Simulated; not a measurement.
# Ge2Ag2La2, PBE: a self-consistent calculation at fixed positions

Program: an electronic-structure code (development build), plane waves with its own PAW datasets. The cell is strained, with displaced atoms. It was generated, and needn't be a real material.

## Input

Lengths are in Å, energies in eV and positions fractional. Keys for the starting density, mixing and convergence are left out.

```yaml
crystal:
  lattice:
    - [2.239864, 3.815105, 0.011925]
    - [-2.202836, 3.793727, -0.07217]
    - [0.145675, -0.060253, 7.790361]
  atoms:
    - { symbol: Ge, position: [0.244855, 0.297811, 0.42426] }
    - { symbol: Ge, position: [0.67174, 0.646077, 0.958814] }
    - { symbol: Ag, position: [0.367562, 0.351168, 0.019013] }
    - { symbol: Ag, position: [0.619609, 0.646924, 0.502085] }
    - { symbol: La, position: [0.017911, 0.975011, 0.244798] }
    - { symbol: La, position: [0.009311, 0.017528, 0.722068] }
kpoints:
  mp_grid: { grid: [5, 5, 3], shift: [0.5, 0.5, 0.5] }
magnetization:
  spin_polarized: false
scf:
  occupations: { method: fermi_dirac }
  lower_state_search: "off"
hamiltonian:
  pseudopotentials: { kind: paw }
  xc: pbe
basis:
  ecutwfc: 420
```

## Result

- Free energy: -36273.0022 eV per cell, -6045.5004 eV per atom (its zero depends on the PAW datasets)
- Energy extrapolated to zero smearing: -36272.9804 eV per cell
- Valence electrons: 88
- k-points at the start of the run: 38
- Spin: not polarised

Electrons near each atom are the smooth valence density's integral over a sphere (radii in Å: Ge 1.40, Ag 1.40, La 1.40). The spheres may overlap, only waves up to 11 Å⁻¹ are summed, and the values aren't ionic charges.

| Atom | Electrons |
|---|---|
| Ge 1 | 13.36 |
| Ge 2 | 13.17 |
| Ag 3 | 18.31 |
| Ag 4 | 18.34 |
| La 5 | 8.42 |
| La 6 | 8.27 |

Long-wave Fourier components of the smooth valence density, as the integral over the cell of the density times exp(-iG·r), in electrons:

| h k l | d, Å | Re | Im |
|---|---|---|---|
| 0 0 1 | 7.785 | -0.39 | -4.70 |
| 0 0 2 | 3.893 | 33.8 | 8.31 |
| 1 0 0 | 3.852 | -14.0 | -3.14 |
| 0 1 0 | 3.818 | -16.2 | -1.62 |
| 1 1 0 | 3.804 | -8.27 | -8.04 |
| 1 0 1 | 3.487 | -13.9 | -1.84 |
| 0 1 -1 | 3.484 | 3.02 | -5.56 |
| 1 1 -1 | 3.439 | -3.74 | 12.0 |
| 1 0 -1 | 3.419 | 3.93 | -0.67 |
| 1 1 1 | 3.397 | 9.34 | 19.2 |
| 0 1 1 | 3.374 | -10.7 | -4.35 |
| 0 1 -2 | 2.783 | -28.6 | 5.83 |
| 1 0 2 | 2.772 | -25.1 | 0.65 |
| 1 1 -2 | 2.743 | -22.7 | 3.96 |

This state isn't known to be the ground state.
